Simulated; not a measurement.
# Ga2Co4Mn2, a composed functional: a self-consistent calculation at fixed positions

Program: an electronic-structure code (development build), plane waves with its own PAW datasets. The cell is disordered. It was generated, and needn't be a real material.

## Input

Lengths are in Å, energies in eV and positions fractional. Keys for the starting density, mixing and convergence are left out.

```yaml
crystal:
  lattice:
    - [5.17536, 0.706632, -1.318009]
    - [-0.344688, 5.085123, -0.504378]
    - [-0.207074, 1.244499, 3.962192]
  atoms:
    - { symbol: Ga, position: [0.511523, 0.573501, 0.381668] }
    - { symbol: Ga, position: [0.747048, 0.282624, 0.891864] }
    - { symbol: Co, position: [0.529193, 0.869547, 0.865037] }
    - { symbol: Co, position: [0.908113, 0.582037, 0.225044] }
    - { symbol: Co, position: [0.245549, 0.546105, 0.786198] }
    - { symbol: Co, position: [0.098349, 0.996314, 0.853296] }
    - { symbol: Mn, position: [0.7284, 0.970372, 0.40299] }
    - { symbol: Mn, position: [0.257495, 0.207547, 0.324607] }
kpoints:
  mp_grid: { grid: [4, 4, 5], shift: [0.5, 0.0, 0.0] }
magnetization:
  spin_polarized: false
scf:
  occupations: { method: fermi_dirac }
  lower_state_search: "off"
hamiltonian:
  pseudopotentials: { kind: paw }
  xc:
    exchange: { pbe: { weight: 1.0, kappa: 1.231, mu: 0.2649 } }
    correlation: pbesol
basis:
  ecutwfc: 420
```

## Result

- Free energy: -36080.6487 eV per cell, -4510.0811 eV per atom (its zero depends on the PAW datasets)
- Energy extrapolated to zero smearing: -36080.3694 eV per cell
- Valence electrons: 124
- k-points at the start of the run: 40
- Spin: not polarised

Electrons near each atom are the smooth valence density's integral over a sphere (radii in Å: Ga 1.40, Co 1.39, Mn 1.40). The spheres may overlap, only waves up to 11 Å⁻¹ are summed, and the values aren't ionic charges.

| Atom | Electrons |
|---|---|
| Ga 1 | 12.59 |
| Ga 2 | 12.43 |
| Co 3 | 17.04 |
| Co 4 | 16.76 |
| Co 5 | 16.64 |
| Co 6 | 16.75 |
| Mn 7 | 14.69 |
| Mn 8 | 14.53 |

Long-wave Fourier components of the smooth valence density, as the integral over the cell of the density times exp(-iG·r), in electrons:

| h k l | d, Å | Re | Im |
|---|---|---|---|
| 1 0 0 | 5.170 | -3.23 | -0.96 |
| 0 1 0 | 4.957 | 1.68 | 7.10 |
| 0 0 1 | 3.921 | 8.53 | 3.63 |
| 1 1 0 | 3.874 | -6.57 | -1.96 |
| 1 0 -1 | 3.625 | -7.34 | 2.18 |
| 0 1 1 | 3.504 | -0.45 | 13.5 |
| 1 -1 0 | 3.341 | 3.88 | 13.3 |
| 1 -1 -1 | 3.101 | -0.21 | 7.91 |
| 1 0 1 | 2.786 | 21.4 | -5.48 |
| 1 1 -1 | 2.777 | 6.34 | -37.5 |
| 0 1 -1 | 2.773 | 7.55 | -10.2 |
| 1 1 1 | 2.735 | 6.59 | 15.2 |
| 2 0 0 | 2.585 | -10.7 | -8.25 |
| 2 0 -1 | 2.485 | -14.6 | -3.36 |

This state isn't known to be the ground state. Spin polarisation was switched off, and a magnetic state may lie much lower.
